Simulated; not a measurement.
# Te, PBE: a self-consistent calculation at fixed positions

Program: an electronic-structure code (development build), plane waves with its own PAW datasets. The system is an isolated atom, molecule or cluster in a periodic box.

## Input

Lengths are in Å, energies in eV and positions fractional. Keys for the starting density, mixing and convergence are left out.

```yaml
crystal:
  lattice:
    - [9.697978, 0.0, 0.0]
    - [0.0, 11.288285, 0.0]
    - [0.0, 0.0, 10.661453]
  atoms:
    - { symbol: Te, position: [0.107907, 0.347677, 0.329659] }
kpoints:
  mp_grid: { grid: [1, 1, 1], shift: [0.0, 0.0, 0.0] }
magnetization:
  spin_polarized: false
scf:
  occupations: { method: cold, width: 0.0131 }
  lower_state_search: "off"
hamiltonian:
  pseudopotentials: { kind: paw }
  xc: pbe
basis:
  ecutwfc: 420
```

## Result

- Free energy: -6976.8345 eV per cell, -6976.8345 eV per atom (its zero depends on the PAW datasets)
- Energy extrapolated to zero smearing: -6976.8313 eV per cell
- Valence electrons: 16
- k-points at the start of the run: 1
- Spin: not polarised

Electrons near each atom are the smooth valence density's integral over a sphere (radii in Å: Te 1.40). The spheres may overlap, only waves up to 11 Å⁻¹ are summed, and the values aren't ionic charges.

| Atom | Electrons |
|---|---|
| Te 1 | 13.81 |

Long-wave Fourier components of the smooth valence density, as its integral over the cell times exp(-iG·r), in electrons:

| h k l | d, Å | Re | Im |
|---|---|---|---|
| 0 1 0 | 11.288 | -8.78 | -12.5 |
| 0 0 1 | 10.662 | -7.28 | -13.3 |
| 1 0 0 | 9.698 | 11.7 | -9.41 |
| 0 1 1 | 7.751 | -6.39 | 13.0 |
| 0 1 -1 | 7.751 | 14.4 | -1.64 |
| 1 1 0 | 7.356 | -13.8 | -3.95 |
| 1 -1 0 | 7.356 | 0.92 | 14.3 |
| 1 0 1 | 7.174 | -13.2 | -5.45 |
| 1 0 -1 | 7.174 | 2.52 | 14.0 |
| 1 1 1 | 6.055 | 3.00 | 13.3 |
| 1 1 -1 | 6.055 | 9.60 | -9.71 |
| 1 -1 1 | 6.055 | 11.5 | -7.31 |
| 1 -1 -1 | 6.055 | -12.4 | -5.77 |
| 0 2 0 | 5.644 | -4.50 | 12.6 |

This state isn't known to be the ground state.
